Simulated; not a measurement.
# SnEuPd2, a composed functional: a self-consistent calculation at fixed positions

Program: an electronic-structure code (development build), plane waves with its own PAW datasets. The cell is a known structure type with other elements put in, at an estimated volume. It was generated, and needn't be a real material.

## Input

Lengths are in Å, energies in eV and positions fractional. Keys for the starting density, mixing and convergence are left out.

```yaml
crystal:
  lattice:
    - [0.0, 3.398253, 3.398253]
    - [3.398253, 0.0, 3.398253]
    - [3.398253, 3.398253, 0.0]
  atoms:
    - { symbol: Sn, position: [0.0, 0.0, 0.0] }
    - { symbol: Eu, position: [0.5, 0.5, 0.5] }
    - { symbol: Pd, position: [0.25, 0.25, 0.25] }
    - { symbol: Pd, position: [0.75, 0.75, 0.75] }
kpoints:
  mp_grid: { grid: [3, 3, 3], shift: [0, 0, 0] }
magnetization:
  spin_polarized: false
scf:
  occupations: { method: fermi_dirac }
hamiltonian:
  pseudopotentials: { kind: paw }
  xc:
    exchange: pbe
    correlation: pbe
    exx: { coeff: 0.448, omega: 0.119 }
basis:
  ecutwfc: 420
```

## Result

The hybrid ran on the mesh above. Its free energy and density were then corrected to a 5×5×5 mesh, by adding the change that a PBE run showed between the two meshes.

- Free energy: -28752.8757 eV per cell, -7188.2189 eV per atom (its zero depends on the PAW datasets)
- Valence electrons: 67
- Spin: not polarised

Electrons near each atom are the smooth valence density's integral over a sphere (radii in Å: Sn 1.40, Eu 1.40, Pd 1.40). The spheres may overlap, only waves up to 11 Å⁻¹ are summed, and the values aren't ionic charges.

| Atom | Electrons |
|---|---|
| Sn 1 | 12.30 |
| Eu 2 | 14.61 |
| Pd 3 | 17.40 |
| Pd 4 | 17.40 |

Long-wave Fourier components of the smooth valence density, as the integral over the cell of the density times exp(-iG·r), in electrons:

| h k l | d, Å | Re | Im |
|---|---|---|---|
| 0 1 0 | 3.924 | -1.66 | 0.00 |
| 1 0 0 | 3.924 | -1.66 | 0.00 |
| 1 1 1 | 3.924 | -1.67 | 0.00 |
| 0 0 1 | 3.924 | -1.66 | 0.00 |
| 0 1 1 | 3.398 | -6.18 | 0.00 |
| 1 0 1 | 3.398 | -6.18 | 0.00 |
| 1 1 0 | 3.398 | -6.18 | 0.00 |
| 1 2 1 | 2.403 | 32.9 | 0.00 |
| 2 1 1 | 2.403 | 32.9 | 0.00 |
| 0 1 -1 | 2.403 | 33.0 | 0.00 |
| 1 0 -1 | 2.403 | 33.0 | 0.00 |
| 1 1 2 | 2.403 | 32.9 | 0.00 |
| 1 -1 0 | 2.403 | 33.0 | 0.00 |
| 1 2 2 | 2.049 | -0.66 | 0.00 |

This state isn't known to be the ground state. Spin polarisation was switched off, and a magnetic state may lie much lower.
